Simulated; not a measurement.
# TlTm, a composed functional: a self-consistent calculation at fixed positions

Program: an electronic-structure code (development build), plane waves with its own PAW datasets. The cell is a known structure type with other elements put in, at an estimated volume. It was generated, and needn't be a real material.

## Input

Lengths are in Å, energies in eV and positions fractional. Keys for the starting density, mixing and convergence are left out.

```yaml
crystal:
  lattice:
    - [3.827051, 0.0, 0.0]
    - [0.0, 3.827051, 0.0]
    - [0.0, 0.0, 3.827051]
  atoms:
    - { symbol: Tl, position: [0.0, 0.0, 0.0] }
    - { symbol: Tm, position: [0.5, 0.5, 0.5] }
kpoints:
  mp_grid: { grid: [5, 5, 5], shift: [0.5, 0.5, 0.5] }
magnetization:
  spin_polarized: false
scf:
  occupations: { method: fermi_dirac }
  lower_state_search: "off"
hamiltonian:
  pseudopotentials: { kind: paw }
  xc:
    exchange: { pbe: { weight: 1.0, kappa: 1.278, mu: 0.1862 } }
    correlation: { pbe: { weight: 1.0, beta: 0.0804 } }
basis:
  ecutwfc: 420
```

## Result

- Free energy: -24255.5947 eV per cell, -12127.7974 eV per atom (its zero depends on the PAW datasets)
- Energy extrapolated to zero smearing: -24255.4060 eV per cell
- Valence electrons: 36
- k-points at the start of the run: 10
- Spin: not polarised

Electrons near each atom are the smooth valence density's integral over a sphere (radii in Å: Tl 1.40, Tm 1.40). The spheres may overlap, only waves up to 11 Å⁻¹ are summed, and the values aren't ionic charges.

| Atom | Electrons |
|---|---|
| Tl 1 | 11.38 |
| Tm 2 | 20.78 |

Long-wave Fourier components of the smooth valence density, as its integral over the cell times exp(-iG·r), in electrons:

| h k l | d, Å | Re | Im |
|---|---|---|---|
| 0 0 1 | 3.827 | -9.10 | 0.00 |
| 0 1 0 | 3.827 | -9.10 | 0.00 |
| 1 0 0 | 3.827 | -9.10 | 0.00 |
| 0 1 1 | 2.706 | 20.9 | 0.00 |
| 0 1 -1 | 2.706 | 20.9 | 0.00 |
| 1 0 1 | 2.706 | 20.9 | 0.00 |
| 1 0 -1 | 2.706 | 20.9 | 0.00 |
| 1 1 0 | 2.706 | 20.9 | 0.00 |
| 1 -1 0 | 2.706 | 20.9 | 0.00 |
| 1 1 1 | 2.209 | -8.40 | 0.00 |
| 1 1 -1 | 2.209 | -8.40 | 0.00 |
| 1 -1 1 | 2.209 | -8.40 | 0.00 |
| 1 -1 -1 | 2.209 | -8.40 | 0.00 |
| 0 0 2 | 1.913 | 14.7 | 0.00 |

This state isn't known to be the ground state.
